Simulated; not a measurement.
# BiNi, PBE: a self-consistent calculation at fixed positions

Program: an electronic-structure code (development build), plane waves with its own PAW datasets. The cell is a known structure type with other elements put in, then strained and with its atoms displaced. It was generated, and needn't be a real material.

## Input

Lengths are in Å, energies in eV and positions fractional. Keys for the starting density, mixing and convergence are left out.

```yaml
crystal:
  lattice:
    - [3.468438, -0.001249, -0.000989]
    - [-0.001249, 3.468009, -4.1e-05]
    - [-0.000989, -4.1e-05, 3.468452]
  atoms:
    - { symbol: Bi, position: [0.955918, 0.948819, 0.021715] }
    - { symbol: Ni, position: [0.439059, 0.447709, 0.529192] }
kpoints:
  mp_grid: { grid: [5, 5, 5], shift: [0.0, 0.0, 0.0] }
magnetization:
  spin_polarized: false
scf:
  occupations: { method: fermi_dirac }
  lower_state_search: "off"
hamiltonian:
  pseudopotentials: { kind: paw }
  xc: pbe
basis:
  ecutwfc: 420
```

## Result

- Free energy: -18235.6889 eV per cell, -9117.8445 eV per atom (its zero depends on the PAW datasets)
- Energy extrapolated to zero smearing: -18235.6690 eV per cell
- Valence electrons: 33
- k-points at the start of the run: 63
- Spin: not polarised

Electrons near each atom are the smooth valence density's integral over a sphere (radii in Å: Bi 1.40, Ni 1.38). The spheres may overlap, only waves up to 11 Å⁻¹ are summed, and the values aren't ionic charges.

| Atom | Electrons |
|---|---|
| Bi 1 | 12.77 |
| Ni 2 | 17.25 |

Long-wave Fourier components of the smooth valence density, as its integral over the cell times exp(-iG·r), in electrons:

| h k l | d, Å | Re | Im |
|---|---|---|---|
| 0 0 1 | 3.469 | -5.29 | 1.42 |
| 1 0 0 | 3.468 | -4.74 | -2.95 |
| 0 1 0 | 3.468 | -5.13 | -1.82 |
| 1 -1 0 | 2.453 | 18.3 | 0.40 |
| 1 0 -1 | 2.453 | 15.9 | 9.00 |
| 0 1 -1 | 2.452 | 16.1 | 8.67 |
| 0 1 1 | 2.452 | 18.1 | 2.88 |
| 1 0 1 | 2.452 | 18.0 | 3.27 |
| 1 1 0 | 2.451 | 14.3 | 11.4 |
| 1 -1 -1 | 2.003 | -5.83 | -2.07 |
| 1 -1 1 | 2.002 | -6.09 | 0.56 |
| 1 1 -1 | 2.002 | -3.31 | -5.24 |
| 1 1 1 | 2.002 | -5.14 | -3.33 |
| 0 0 2 | 1.734 | 11.8 | -4.20 |

This state isn't known to be the ground state.
